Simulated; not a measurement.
# C4GeBN2, PBE: a self-consistent calculation at fixed positions

Program: an electronic-structure code (development build), plane waves with its own PAW datasets. The cell is a crystal's, with a point defect. It was generated, and needn't be a real material.

## Input

Lengths are in Å, energies in eV and positions fractional. Keys for the starting density, mixing and convergence are left out.

```yaml
crystal:
  lattice:
    - [3.799169, -0.016987, 0.030877]
    - [-0.017202, 3.850972, -0.029959]
    - [0.03087, -0.029578, 3.821755]
  atoms:
    - { symbol: C, position: [0.508626, 0.251021, 0.254843] }
    - { symbol: C, position: [0.498753, 0.754039, 0.740279] }
    - { symbol: Ge, position: [0.004014, 0.751068, 0.246371] }
    - { symbol: B, position: [0.003719, 0.264106, 0.754724] }
    - { symbol: "N", position: [0.253065, 0.005004, 0.000466] }
    - { symbol: "N", position: [0.742809, 0.001056, 0.507029] }
    - { symbol: C, position: [0.738351, 0.496027, 0.99946] }
    - { symbol: C, position: [0.265038, 0.502763, 0.501164] }
kpoints:
  mp_grid: { grid: [5, 5, 5], shift: [0.5, 0.5, 0.5] }
magnetization:
  spin_polarized: false
scf:
  occupations: { method: cold, width: 0.0178 }
  lower_state_search: "off"
hamiltonian:
  pseudopotentials: { kind: paw }
  xc: pbe
total_charge: -1
basis:
  ecutwfc: 420
```

## Result

- Free energy: -6197.3229 eV per cell, -774.6654 eV per atom (its zero depends on the PAW datasets)
- Energy extrapolated to zero smearing: -6197.3229 eV per cell
- Valence electrons: 44
- k-points at the start of the run: 63
- Spin: not polarised

Electrons near each atom are the smooth valence density's integral over a sphere (radii in Å: C 1.06, Ge 1.40, B 1.15, N 1.02). The spheres may overlap, only waves up to 11 Å⁻¹ are summed, and the values aren't ionic charges.

| Atom | Electrons |
|---|---|
| C 1 | 4.25 |
| C 2 | 4.25 |
| Ge 3 | 16.19 |
| B 4 | 3.72 |
| N 5 | 5.44 |
| N 6 | 5.43 |
| C 7 | 4.61 |
| C 8 | 4.63 |

Long-wave Fourier components of the smooth valence density, as its integral over the cell times exp(-iG·r), in electrons:

| h k l | d, Å | Re | Im |
|---|---|---|---|
| 0 1 0 | 3.850 | 1.76 | 8.88 |
| 0 0 1 | 3.821 | 0.07 | -8.86 |
| 1 0 0 | 3.799 | 6.46 | -0.17 |
| 0 1 -1 | 2.733 | -6.33 | -0.04 |
| 1 -1 0 | 2.716 | -0.30 | -8.04 |
| 1 0 1 | 2.716 | 0.33 | -9.79 |
| 1 1 0 | 2.692 | 0.39 | 7.94 |
| 0 1 1 | 2.692 | 6.31 | -0.06 |
| 1 0 -1 | 2.672 | 0.76 | 6.08 |
| 1 -1 1 | 2.238 | -11.8 | -8.38 |
| 1 1 1 | 2.202 | 11.4 | -8.35 |
| 1 1 -1 | 2.200 | -11.5 | -7.47 |
| 1 -1 -1 | 2.191 | 11.8 | -8.37 |
| 0 2 0 | 1.925 | -3.40 | 0.10 |

This state isn't known to be the ground state.
